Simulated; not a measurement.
# O6CdV2, r2SCAN: a self-consistent calculation at fixed positions

Program: an electronic-structure code (development build), plane waves with its own PAW datasets. The cell matches entry 1527174 of the Crystallography Open Database, at 0.984 times its volume per atom.

## Input

Lengths are in Å, energies in eV and positions fractional. Keys for the starting density, mixing and convergence are left out.

```yaml
crystal:
  lattice:
    - [0.0, 3.548321, 0.0]
    - [4.65369, -1.77416, 0.0]
    - [2.600328, 0.0, -6.436045]
  atoms:
    - { symbol: O, position: [0.306, 0.612, 0.5623] }
    - { symbol: O, position: [0.694, 0.388, 0.4377] }
    - { symbol: Cd, position: [0.0, 0.0, 0.0] }
    - { symbol: V, position: [0.188, 0.376, 0.3603] }
    - { symbol: V, position: [0.812, 0.624, 0.6397] }
    - { symbol: O, position: [0.331, 0.662, 0.1265] }
    - { symbol: O, position: [0.669, 0.338, 0.8735] }
    - { symbol: O, position: [0.027, 0.054, 0.3024] }
    - { symbol: O, position: [0.973, 0.946, 0.6976] }
kpoints:
  mp_grid: { grid: [6, 4, 3], shift: [0.5, 0.5, 0.5] }
magnetization:
  spin_polarized: false
scf:
  occupations: { method: fermi_dirac }
  lower_state_search: "off"
hamiltonian:
  pseudopotentials: { kind: paw }
  xc: r2scan
basis:
  ecutwfc: 500
```

## Result

- Free energy: -17518.8953 eV per cell, -1946.5439 eV per atom (its zero depends on the PAW datasets)
- Energy extrapolated to zero smearing: -17518.8953 eV per cell
- Valence electrons: 82
- k-points at the start of the run: 36
- Spin: not polarised

Electrons near each atom are the smooth valence density's integral over a sphere (radii in Å: O 0.95, Cd 1.40, V 1.40). The spheres may overlap, only waves up to 11 Å⁻¹ are summed, and the values aren't ionic charges.

| Atom | Electrons |
|---|---|
| O 1 | 5.81 |
| O 2 | 5.81 |
| Cd 3 | 18.65 |
| V 4 | 14.31 |
| V 5 | 14.31 |
| O 6 | 5.74 |
| O 7 | 5.74 |
| O 8 | 5.73 |
| O 9 | 5.73 |

Long-wave Fourier components of the smooth valence density, as its integral over the cell times exp(-iG·r), in electrons:

| h k l | d, Å | Re | Im |
|---|---|---|---|
| 0 0 1 | 6.436 | -2.79 | 0.00 |
| 0 1 1 | 4.434 | 15.2 | 0.00 |
| 0 1 0 | 4.315 | -1.66 | 0.00 |
| 1 0 0 | 3.282 | 22.1 | 0.00 |
| 1 -1 0 | 3.282 | 22.1 | 0.00 |
| 0 1 2 | 3.222 | 30.2 | 0.00 |
| 0 0 2 | 3.218 | 9.86 | 0.00 |
| 1 0 1 | 3.108 | -9.10 | 0.00 |
| 1 -1 -1 | 3.108 | -9.10 | 0.00 |
| 0 1 -1 | 3.088 | 30.0 | 0.00 |
| 1 0 -1 | 2.768 | 20.7 | 0.00 |
| 1 -1 1 | 2.768 | 20.7 | 0.00 |
| 1 0 2 | 2.481 | 4.45 | 0.00 |
| 1 -1 -2 | 2.481 | 4.45 | 0.00 |

This state isn't known to be the ground state.
